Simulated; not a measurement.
# CsF6Nb, r2SCAN with spin-orbit coupling: a self-consistent calculation at fixed positions

Program: an electronic-structure code (development build), plane waves with its own PAW datasets. The cell is strained, with displaced atoms. It was generated, and needn't be a real material.

## Input

Lengths are in Å, energies in eV and positions fractional. Keys for the starting density, mixing and convergence are left out.

```yaml
crystal:
  lattice:
    - [3.906336, 2.26247, 2.697853]
    - [-3.907259, 2.249813, 2.70975]
    - [-0.011422, -4.482991, 2.679353]
  atoms:
    - { symbol: Cs, position: [0.983453, 0.013706, 0.019016] }
    - { symbol: F, position: [0.238137, 0.597493, 0.283751] }
    - { symbol: F, position: [0.331468, 0.190296, 0.575052] }
    - { symbol: F, position: [0.539282, 0.288709, 0.201261] }
    - { symbol: F, position: [0.785046, 0.395847, 0.691085] }
    - { symbol: F, position: [0.708076, 0.759769, 0.40435] }
    - { symbol: F, position: [0.42328, 0.685697, 0.798276] }
    - { symbol: Nb, position: [0.496585, 0.501236, 0.451376], spin: 1, spin_axis: [-0.00219, -0.85837, 0.51302] }
kpoints:
  mp_grid: { grid: [4, 4, 4], shift: [0.5, 0.5, 0.5] }
magnetization:
  noncollinear: true
  spin_orbit: true
scf:
  occupations: { method: fermi_dirac, width: 0.0211 }
hamiltonian:
  pseudopotentials: { kind: paw_fr }
  xc: r2scan
basis:
  ecutwfc: 500
```

## Result

- Free energy: -15097.0797 eV per cell, -1887.1350 eV per atom (its zero depends on the PAW datasets)
- Energy extrapolated to zero smearing: -15097.0797 eV per cell
- Valence electrons: 64
- k-points at the start of the run: 64
- Spin: spinor wavefunctions, with every site's spin moment under 0.01 μB

Electrons near each atom are the smooth valence density's integral over a sphere (radii in Å: Cs 1.40, F 0.96, Nb 1.40). The spheres may overlap, only waves up to 11 Å⁻¹ are summed, and the values aren't ionic charges.

| Atom | Electrons |
|---|---|
| Cs 1 | 6.69 |
| F 2 | 6.92 |
| F 3 | 6.75 |
| F 4 | 6.92 |
| F 5 | 6.75 |
| F 6 | 6.88 |
| F 7 | 6.73 |
| Nb 8 | 13.72 |

Long-wave Fourier components of the smooth valence density, as the integral over the cell of the density times exp(-iG·r), in electrons:

| h k l | d, Å | Re | Im |
|---|---|---|---|
| 0 1 0 | 5.198 | -15.6 | -0.62 |
| 1 0 0 | 5.193 | -18.9 | -0.59 |
| 0 0 1 | 5.159 | -14.3 | -4.24 |
| 1 -1 0 | 3.907 | 13.2 | -0.93 |
| 1 0 -1 | 3.900 | 13.9 | -3.38 |
| 0 1 -1 | 3.889 | 9.69 | -1.82 |
| 1 1 0 | 3.478 | 12.6 | 0.82 |
| 0 1 1 | 3.470 | 12.2 | 2.20 |
| 1 0 1 | 3.459 | 9.36 | 1.74 |
| 1 -1 -1 | 3.121 | -8.73 | 8.15 |
| 1 1 -1 | 3.118 | -9.77 | 2.32 |
| 1 -1 1 | 3.108 | -8.65 | -1.60 |
| 1 1 1 | 2.696 | 21.4 | 0.78 |
| 0 2 0 | 2.599 | -5.93 | -4.46 |

This state isn't known to be the ground state.
